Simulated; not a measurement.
# B8P4Fe20, r2SCAN: a self-consistent calculation at fixed positions

Program: an electronic-structure code (development build), plane waves with its own PAW datasets. The cell is a slab in vacuum. It was generated, and needn't be a real material.

## Input

Lengths are in Å, energies in eV and positions fractional. Keys for the starting density, mixing and convergence are left out.

```yaml
crystal:
  lattice:
    - [6.420782, 0.0, 0.0]
    - [-2.326501, -4.938297, 0.0]
    - [0.0, 0.0, 21.720496]
  atoms:
    - { symbol: B, position: [0.881941, 0.816853, 0.443844] }
    - { symbol: B, position: [0.461133, 0.608342, 0.233617] }
    - { symbol: B, position: [0.224215, 0.243869, 0.119955] }
    - { symbol: B, position: [0.676356, 0.453842, 0.341221] }
    - { symbol: B, position: [0.138046, 0.68625, 0.063171] }
    - { symbol: B, position: [0.548998, 0.886661, 0.283265] }
    - { symbol: B, position: [0.320249, 0.038156, 0.167294] }
    - { symbol: B, position: [0.781046, 0.240631, 0.400249] }
    - { symbol: P, position: [0.644915, 0.834308, 0.094218] }
    - { symbol: P, position: [0.112713, 0.039032, 0.324131] }
    - { symbol: P, position: [0.893051, 0.459851, 0.206475] }
    - { symbol: P, position: [0.329775, 0.611992, 0.420384] }
    - { symbol: Fe, position: [0.059975, 0.033155, 0.027577] }
    - { symbol: Fe, position: [0.530668, 0.27105, 0.244326] }
    - { symbol: Fe, position: [0.291089, 0.627481, 0.14703] }
    - { symbol: Fe, position: [0.741883, 0.849132, 0.370857] }
    - { symbol: Fe, position: [0.175709, 0.272458, 0.214138] }
    - { symbol: Fe, position: [0.581707, 0.439304, 0.427685] }
    - { symbol: Fe, position: [0.906254, 0.245362, 0.111019] }
    - { symbol: Fe, position: [0.386289, 0.516359, 0.326036] }
    - { symbol: Fe, position: [0.033181, 0.842467, 0.13731] }
    - { symbol: Fe, position: [0.448314, 0.043388, 0.345493] }
    - { symbol: Fe, position: [0.829013, 0.600433, 0.017389] }
    - { symbol: Fe, position: [0.212265, 0.793049, 0.259682] }
    - { symbol: Fe, position: [0.625584, 0.949241, 0.185574] }
    - { symbol: Fe, position: [0.090855, 0.217127, 0.41236] }
    - { symbol: Fe, position: [0.424762, 0.02372, 0.062466] }
    - { symbol: Fe, position: [0.892753, 0.292247, 0.295685] }
    - { symbol: Fe, position: [0.345539, 0.482586, 0.035734] }
    - { symbol: Fe, position: [0.791379, 0.702795, 0.273987] }
    - { symbol: Fe, position: [0.586404, 0.450962, 0.147577] }
    - { symbol: Fe, position: [0.017353, 0.69984, 0.374557] }
kpoints:
  mp_grid: { grid: [3, 4, 1], shift: [0.5, 0.5, 0.0] }
magnetization:
  spin_polarized: false
scf:
  occupations: { method: fermi_dirac, width: 0.0264 }
  lower_state_search: "off"
hamiltonian:
  pseudopotentials: { kind: paw }
  xc: r2scan
basis:
  ecutwfc: 500
```

## Result

- Free energy: -93986.0383 eV per cell, -2937.0637 eV per atom (its zero depends on the PAW datasets)
- Energy extrapolated to zero smearing: -93985.9809 eV per cell
- Valence electrons: 364
- k-points at the start of the run: 6
- Spin: not polarised

Electrons near each atom are the smooth valence density's integral over a sphere (radii in Å: B 1.15, P 1.39, Fe 1.40). The spheres may overlap, only waves up to 11 Å⁻¹ are summed, and the values aren't ionic charges.

| Atom | Electrons |
|---|---|
| B 1 | 2.87 |
| B 2 | 3.46 |
| B 3 | 3.31 |
| B 4 | 3.48 |
| B 5 | 3.02 |
| B 6 | 3.48 |
| B 7 | 3.38 |
| B 8 | 2.82 |
| P 9 | 5.43 |
| P 10 | 5.82 |
| P 11 | 5.45 |
| P 12 | 5.10 |
| Fe 13 | 15.79 |
| Fe 14 | 16.74 |
| Fe 15 | 16.74 |
| Fe 16 | 16.90 |
| Fe 17 | 16.39 |
| Fe 18 | 16.19 |
| Fe 19 | 16.13 |
| Fe 20 | 16.58 |
| Fe 21 | 16.50 |
| Fe 22 | 16.56 |
| Fe 23 | 15.45 |
| Fe 24 | 16.35 |
| Fe 25 | 16.55 |
| Fe 26 | 16.38 |
| Fe 27 | 15.93 |
| Fe 28 | 16.21 |
| Fe 29 | 15.68 |
| Fe 30 | 16.71 |
| Fe 31 | 16.26 |
| Fe 32 | 16.63 |

Long-wave Fourier components of the smooth valence density, as its integral over the cell times exp(-iG·r), in electrons:

| h k l | d, Å | Re | Im |
|---|---|---|---|
| 0 0 1 | 21.721 | 37.6 | -251 |
| 0 0 2 | 10.860 | -41.2 | -5.47 |
| 0 0 3 | 7.240 | 41.1 | -58.1 |
| 1 0 0 | 5.809 | -2.38 | -6.18 |
| 1 0 1 | 5.611 | 2.07 | -7.22 |
| 1 0 -1 | 5.611 | 8.02 | -25.7 |
| 0 0 4 | 5.430 | -26.8 | -21.5 |
| 1 0 2 | 5.122 | -0.32 | 0.13 |
| 1 0 -2 | 5.122 | 34.1 | -5.93 |
| 1 -1 0 | 4.943 | 28.0 | -13.2 |
| 0 1 0 | 4.938 | -14.4 | 3.66 |
| 1 -1 1 | 4.820 | -7.75 | -8.85 |
| 1 -1 -1 | 4.820 | -0.02 | 3.98 |
| 0 1 1 | 4.815 | 8.08 | 10.1 |

This state isn't known to be the ground state.
